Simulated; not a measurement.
# Cl8SbI3, a composed functional: a self-consistent calculation at fixed positions

Program: an electronic-structure code (development build), plane waves with its own PAW datasets. The cell is strained, with displaced atoms. It was generated, and needn't be a real material.

## Input

Lengths are in Å, energies in eV and positions fractional. Keys for the starting density, mixing and convergence are left out.

```yaml
crystal:
  lattice:
    - [6.921343, -0.055263, 0.081301]
    - [0.961952, 6.893259, 0.006784]
    - [1.037333, 0.065305, 7.633492]
  atoms:
    - { symbol: Cl, position: [0.505935, 0.233546, 0.920856] }
    - { symbol: Cl, position: [0.49138, 0.751508, 0.092082] }
    - { symbol: Cl, position: [0.850825, 0.224129, 0.482736] }
    - { symbol: Cl, position: [0.157109, 0.789156, 0.501234] }
    - { symbol: Cl, position: [0.70456, 0.714288, 0.42865] }
    - { symbol: Cl, position: [0.284008, 0.276074, 0.566098] }
    - { symbol: Sb, position: [0.018309, 0.484256, 0.493586] }
    - { symbol: I, position: [0.002272, 0.008553, 0.98464] }
    - { symbol: I, position: [0.649434, 0.234177, 0.172393] }
    - { symbol: I, position: [0.344249, 0.759236, 0.837975] }
    - { symbol: Cl, position: [0.113864, 0.478955, 0.185487] }
    - { symbol: Cl, position: [0.904811, 0.540689, 0.793475] }
kpoints:
  mp_grid: { grid: [3, 3, 3], shift: [0.0, 0.5, 0.0] }
magnetization:
  spin_polarized: false
scf:
  occupations: { method: fermi_dirac }
  lower_state_search: "off"
hamiltonian:
  pseudopotentials: { kind: paw }
  xc:
    exchange: { pbe: { weight: 1.0, kappa: 1.139, mu: 0.2702 } }
    correlation: lda
basis:
  ecutwfc: 420
```

## Result

- Free energy: -38367.1219 eV per cell, -3197.2602 eV per atom (its zero depends on the PAW datasets)
- Energy extrapolated to zero smearing: -38367.1198 eV per cell
- Valence electrons: 122
- k-points at the start of the run: 14
- Spin: not polarised

Electrons near each atom are the smooth valence density's integral over a sphere (radii in Å: Cl 1.28, Sb 1.40, I 1.40). The spheres may overlap, only waves up to 11 Å⁻¹ are summed, and the values aren't ionic charges.

| Atom | Electrons |
|---|---|
| Cl 1 | 6.25 |
| Cl 2 | 6.21 |
| Cl 3 | 6.30 |
| Cl 4 | 6.22 |
| Cl 5 | 6.19 |
| Cl 6 | 6.28 |
| Sb 7 | 13.22 |
| I 8 | 15.04 |
| I 9 | 15.03 |
| I 10 | 15.01 |
| Cl 11 | 6.26 |
| Cl 12 | 6.27 |

Long-wave Fourier components of the smooth valence density, as its integral over the cell times exp(-iG·r), in electrons:

| h k l | d, Å | Re | Im |
|---|---|---|---|
| 0 0 1 | 7.621 | 8.23 | -0.57 |
| 0 1 0 | 6.900 | -6.76 | -1.32 |
| 1 0 0 | 6.792 | 12.3 | -2.92 |
| 1 0 1 | 5.477 | 1.62 | 2.42 |
| 1 1 0 | 5.182 | 13.2 | -0.08 |
| 0 1 1 | 5.138 | 7.16 | 2.66 |
| 0 1 -1 | 5.092 | 39.2 | -0.32 |
| 1 0 -1 | 4.743 | -32.6 | -2.25 |
| 1 -1 0 | 4.558 | -24.7 | 2.87 |
| 1 1 1 | 4.538 | 41.6 | 1.43 |
| 1 -1 1 | 4.078 | 8.35 | 0.82 |
| 1 1 -1 | 4.070 | 17.8 | 0.31 |
| 0 0 2 | 3.810 | 22.0 | 3.71 |
| 1 -1 -1 | 3.765 | 5.77 | -2.78 |

This state isn't known to be the ground state.
